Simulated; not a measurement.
# Lu2P2H8, r2SCAN: a self-consistent calculation at fixed positions

Program: an electronic-structure code (development build), plane waves with its own PAW datasets. The cell is a known structure type with other elements put in, at an estimated volume. It was generated, and needn't be a real material.

## Input

Lengths are in Å, energies in eV and positions fractional. Keys for the starting density, mixing and convergence are left out.

```yaml
crystal:
  lattice:
    - [-3.335217, 3.335217, 2.928779]
    - [3.335217, -3.335217, 2.928779]
    - [3.335217, 3.335217, -2.928779]
  atoms:
    - { symbol: Lu, position: [0.875, 0.125, 0.75] }
    - { symbol: Lu, position: [0.125, 0.875, 0.25] }
    - { symbol: P, position: [0.625, 0.375, 0.25] }
    - { symbol: P, position: [0.375, 0.625, 0.75] }
    - { symbol: H, position: [0.6427, 0.2167, 0.426] }
    - { symbol: H, position: [0.2167, 0.2907, 0.574] }
    - { symbol: H, position: [0.2907, 0.2167, 0.074] }
    - { symbol: H, position: [0.2167, 0.6427, 0.926] }
    - { symbol: H, position: [0.3573, 0.7833, 0.574] }
    - { symbol: H, position: [0.7833, 0.3573, 0.074] }
    - { symbol: H, position: [0.7093, 0.7833, 0.926] }
    - { symbol: H, position: [0.7833, 0.7093, 0.426] }
kpoints:
  mp_grid: { grid: [4, 4, 4], shift: [0.5, 0.5, 0.5] }
magnetization:
  spin_polarized: false
scf:
  occupations: { method: fermi_dirac }
  lower_state_search: "off"
hamiltonian:
  pseudopotentials: { kind: paw }
  xc: r2scan
basis:
  ecutwfc: 500
```

## Result

- Free energy: -31127.7246 eV per cell, -2593.9770 eV per atom (its zero depends on the PAW datasets)
- Energy extrapolated to zero smearing: -31127.6549 eV per cell
- Valence electrons: 68
- k-points at the start of the run: 11
- Spin: not polarised

Electrons near each atom are the smooth valence density's integral over a sphere (radii in Å: Lu 1.40, P 1.39, H 0.66). The spheres may overlap, only waves up to 11 Å⁻¹ are summed, and the values aren't ionic charges.

| Atom | Electrons |
|---|---|
| Lu 1 | 22.93 |
| Lu 2 | 22.93 |
| P 3 | 5.17 |
| P 4 | 5.17 |
| H 5 | 0.73 |
| H 6 | 0.73 |
| H 7 | 0.73 |
| H 8 | 0.73 |
| H 9 | 0.73 |
| H 10 | 0.73 |
| H 11 | 0.73 |
| H 12 | 0.73 |

Long-wave Fourier components of the smooth valence density, as its integral over the cell times exp(-iG·r), in electrons:

| h k l | d, Å | Re | Im |
|---|---|---|---|
| 1 0 -1 | 4.401 | 23.9 | 0.00 |
| 0 1 0 | 4.401 | 23.9 | 0.00 |
| 0 1 -1 | 4.401 | -23.9 | 0.00 |
| 1 0 0 | 4.401 | 23.9 | 0.00 |
| 1 -1 -1 | 3.335 | 41.6 | 0.00 |
| 1 -1 1 | 3.335 | -41.6 | 0.00 |
| 0 1 1 | 2.658 | 19.3 | 0.00 |
| 0 1 -2 | 2.658 | -19.3 | 0.00 |
| 1 0 1 | 2.658 | -19.3 | 0.00 |
| 1 0 -2 | 2.658 | -19.3 | 0.00 |
| 1 -2 0 | 2.658 | -19.3 | 0.00 |
| 1 -2 1 | 2.658 | -19.3 | 0.00 |
| 2 -1 0 | 2.658 | -19.3 | 0.00 |
| 2 -1 -1 | 2.658 | 19.3 | 0.00 |

This state isn't known to be the ground state.
